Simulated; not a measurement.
# NaGdSe2, a composed functional: a self-consistent calculation at fixed positions

Program: an electronic-structure code (development build), plane waves with its own PAW datasets. The cell is a known structure type with other elements put in, then strained and with its atoms displaced. It was generated, and needn't be a real material.

## Input

Lengths are in Å, energies in eV and positions fractional. Keys for the starting density, mixing and convergence are left out.

```yaml
crystal:
  lattice:
    - [2.093148, 3.632856, -0.000537]
    - [-2.10665, 3.640651, 0.010427]
    - [-2.120249, 1.225572, 7.042222]
  atoms:
    - { symbol: Na, position: [0.003671, 0.982039, 0.006451] }
    - { symbol: Gd, position: [0.478606, 0.025266, 0.503917] }
    - { symbol: Se, position: [0.231004, 0.532264, 0.719148] }
    - { symbol: Se, position: [0.762338, 0.499972, 0.261521] }
kpoints:
  mp_grid: { grid: [5, 5, 3], shift: [0.5, 0.0, 0.5] }
magnetization:
  spin_polarized: false
scf:
  occupations: { method: fermi_dirac }
  lower_state_search: standard
hamiltonian:
  pseudopotentials: { kind: paw }
  xc: { exchange: r2scan, correlation: pbe }
basis:
  ecutwfc: 500
```

## Result

- Free energy: -21788.5683 eV per cell, -5447.1421 eV per atom (its zero depends on the PAW datasets)
- Valence electrons: 59
- Spin: not polarised

Electrons near each atom are the smooth valence density's integral over a sphere (radii in Å: Na 1.40, Gd 1.40, Se 1.40). The spheres may overlap, only waves up to 11 Å⁻¹ are summed, and the values aren't ionic charges.

| Atom | Electrons |
|---|---|
| Na 1 | 8.20 |
| Gd 2 | 15.69 |
| Se 3 | 15.17 |
| Se 4 | 15.13 |

Long-wave Fourier components of the smooth valence density, as its integral over the cell times exp(-iG·r), in electrons:

| h k l | d, Å | Re | Im |
|---|---|---|---|
| 0 0 1 | 7.035 | -11.5 | -0.21 |
| 0 1 1 | 3.593 | -3.88 | 2.66 |
| 1 1 0 | 3.582 | -4.78 | 0.93 |
| 1 0 0 | 3.577 | -2.31 | -1.73 |
| 0 0 2 | 3.518 | -4.29 | -3.99 |
| 1 1 1 | 3.441 | -5.04 | 0.24 |
| 0 1 0 | 3.437 | -5.17 | 1.35 |
| 1 0 -1 | 3.437 | -5.31 | 2.92 |
| 0 1 2 | 3.006 | 38.5 | -1.51 |
| 1 1 -1 | 2.991 | 38.4 | -2.18 |
| 1 0 1 | 2.987 | 38.1 | 2.45 |
| 1 1 2 | 2.759 | 2.13 | 0.99 |
| 1 0 -2 | 2.757 | 0.32 | -1.76 |
| 0 1 -1 | 2.750 | 1.50 | 1.52 |

This state isn't known to be the ground state.
